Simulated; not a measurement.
# Be2TeRb2, HSE06 with spin-orbit coupling: a self-consistent calculation at fixed positions

Program: an electronic-structure code (development build), plane waves with its own PAW datasets. The cell is a crystal's, with a point defect. It was generated, and needn't be a real material.

## Input

Lengths are in Å, energies in eV and positions fractional. Keys for the starting density, mixing and convergence are left out.

```yaml
crystal:
  lattice:
    - [5.654675, 0.022768, -0.060857]
    - [0.019477, 5.004722, 0.063185]
    - [-0.073867, 0.08965, 7.159433]
  atoms:
    - { symbol: Be, position: [0.323314, 0.115257, 0.311193] }
    - { symbol: Be, position: [0.735861, 0.997425, 0.688299] }
    - { symbol: Te, position: [0.038117, 0.026328, 0.996073] }
    - { symbol: Rb, position: [0.277988, 0.458129, 0.680094] }
    - { symbol: Rb, position: [0.746861, 0.45967, 0.25748] }
kpoints:
  mp_grid: { grid: [2, 2, 2], shift: [0, 0, 0] }
magnetization:
  noncollinear: true
  spin_orbit: true
scf:
  occupations: { method: fermi_dirac }
hamiltonian:
  pseudopotentials: { kind: paw_fr }
  xc: hse06
basis:
  ecutwfc: 420
```

## Result

The hybrid ran on the mesh above. Its free energy and density were then corrected to a 3×4×3 mesh, by adding the change that a PBE run showed between the two meshes.

- Free energy: -13702.5951 eV per cell, -2740.5190 eV per atom (its zero depends on the PAW datasets)
- Valence electrons: 38
- k-points at the start of the run: 8
- Spin: spinor wavefunctions, with every site's spin moment under 0.01 μB

Electrons near each atom are the smooth valence density's integral over a sphere (radii in Å: Be 1.31, Te 1.40, Rb 1.40). The spheres may overlap, only waves up to 11 Å⁻¹ are summed, and the values aren't ionic charges.

| Atom | Electrons |
|---|---|
| Be 1 | 1.23 |
| Be 2 | 1.17 |
| Te 3 | 14.13 |
| Rb 4 | 7.47 |
| Rb 5 | 7.48 |

Long-wave Fourier components of the smooth valence density, as its integral over the cell times exp(-iG·r), in electrons:

| h k l | d, Å | Re | Im |
|---|---|---|---|
| 0 0 1 | 7.157 | 9.70 | -0.37 |
| 1 0 0 | 5.654 | 11.2 | -3.04 |
| 0 1 0 | 5.003 | 2.56 | -6.30 |
| 1 0 -1 | 4.483 | 3.22 | -0.56 |
| 1 0 1 | 4.391 | 22.5 | -0.97 |
| 0 1 1 | 4.150 | 12.9 | 0.13 |
| 0 1 -1 | 4.053 | 14.1 | -2.01 |
| 1 1 0 | 3.762 | 10.3 | -3.62 |
| 1 -1 0 | 3.732 | 12.3 | -1.13 |
| 0 0 2 | 3.578 | 1.79 | -2.84 |
| 1 -1 -1 | 3.354 | 18.9 | -5.25 |
| 1 1 1 | 3.337 | 0.57 | -7.03 |
| 1 1 -1 | 3.324 | 19.1 | -5.10 |
| 1 -1 1 | 3.265 | -0.05 | 0.52 |

This state isn't known to be the ground state.
